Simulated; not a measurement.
# BYbRh3, r2SCAN with spin-orbit coupling: a self-consistent calculation at fixed positions

Program: an electronic-structure code (development build), plane waves with its own PAW datasets. The cell is strained, with displaced atoms. It was generated, and needn't be a real material.

## Input

Lengths are in Å, energies in eV and positions fractional. Keys for the starting density, mixing and convergence are left out.

```yaml
crystal:
  lattice:
    - [4.121689, 0.001743, 0.002928]
    - [0.001743, 4.132084, -0.007604]
    - [0.002928, -0.007604, 4.137617]
  atoms:
    - { symbol: B, position: [0.544236, 0.501153, 0.553262] }
    - { symbol: Yb, position: [0.959095, 0.998041, 0.036722] }
    - { symbol: Rh, position: [0.977937, 0.502749, 0.537316] }
    - { symbol: Rh, position: [0.491788, 0.916982, 0.518299] }
    - { symbol: Rh, position: [0.455814, 0.461016, 0.955713] }
kpoints:
  mp_grid: { grid: [5, 4, 4], shift: [0.5, 0.5, 0.0] }
magnetization:
  noncollinear: true
  spin_orbit: true
scf:
  occupations: { method: gaussian, width: 0.2502 }
hamiltonian:
  pseudopotentials: { kind: paw_fr }
  xc: r2scan
basis:
  ecutwfc: 500
```

## Result

- Free energy: -33164.2404 eV per cell, -6632.8481 eV per atom (its zero depends on the PAW datasets)
- Energy extrapolated to zero smearing: -33164.0927 eV per cell
- Valence electrons: 78
- k-points at the start of the run: 40
- Spin: spinor wavefunctions, with every site's spin moment under 0.01 μB

Electrons near each atom are the smooth valence density's integral over a sphere (radii in Å: B 1.15, Yb 1.40, Rh 1.40). The spheres may overlap, only waves up to 11 Å⁻¹ are summed, and the values aren't ionic charges.

| Atom | Electrons |
|---|---|
| B 1 | 4.87 |
| Yb 2 | 22.16 |
| Rh 3 | 16.79 |
| Rh 4 | 16.82 |
| Rh 5 | 16.83 |

Long-wave Fourier components of the smooth valence density, as the integral over the cell of the density times exp(-iG·r), in electrons:

| h k l | d, Å | Re | Im |
|---|---|---|---|
| 0 0 1 | 4.138 | 3.51 | 4.55 |
| 0 1 0 | 4.132 | 2.61 | 3.91 |
| 1 0 0 | 4.122 | 3.83 | 2.99 |
| 0 1 -1 | 2.929 | 8.23 | 0.68 |
| 1 0 1 | 2.922 | 8.29 | -5.69 |
| 1 1 0 | 2.919 | 6.68 | 2.05 |
| 0 1 1 | 2.918 | 8.46 | -16.1 |
| 1 0 -1 | 2.918 | 5.62 | 5.55 |
| 1 -1 0 | 2.917 | 7.67 | 7.02 |
| 1 -1 1 | 2.388 | 36.8 | -1.99 |
| 1 1 -1 | 2.387 | 34.1 | 17.1 |
| 1 1 1 | 2.384 | 35.1 | 10.1 |
| 1 -1 -1 | 2.380 | 35.4 | 4.40 |
| 0 0 2 | 2.069 | 30.4 | -6.85 |

A later search on this cell and these settings reached a state 4.4 meV per atom lower, so the state above isn't the ground state.
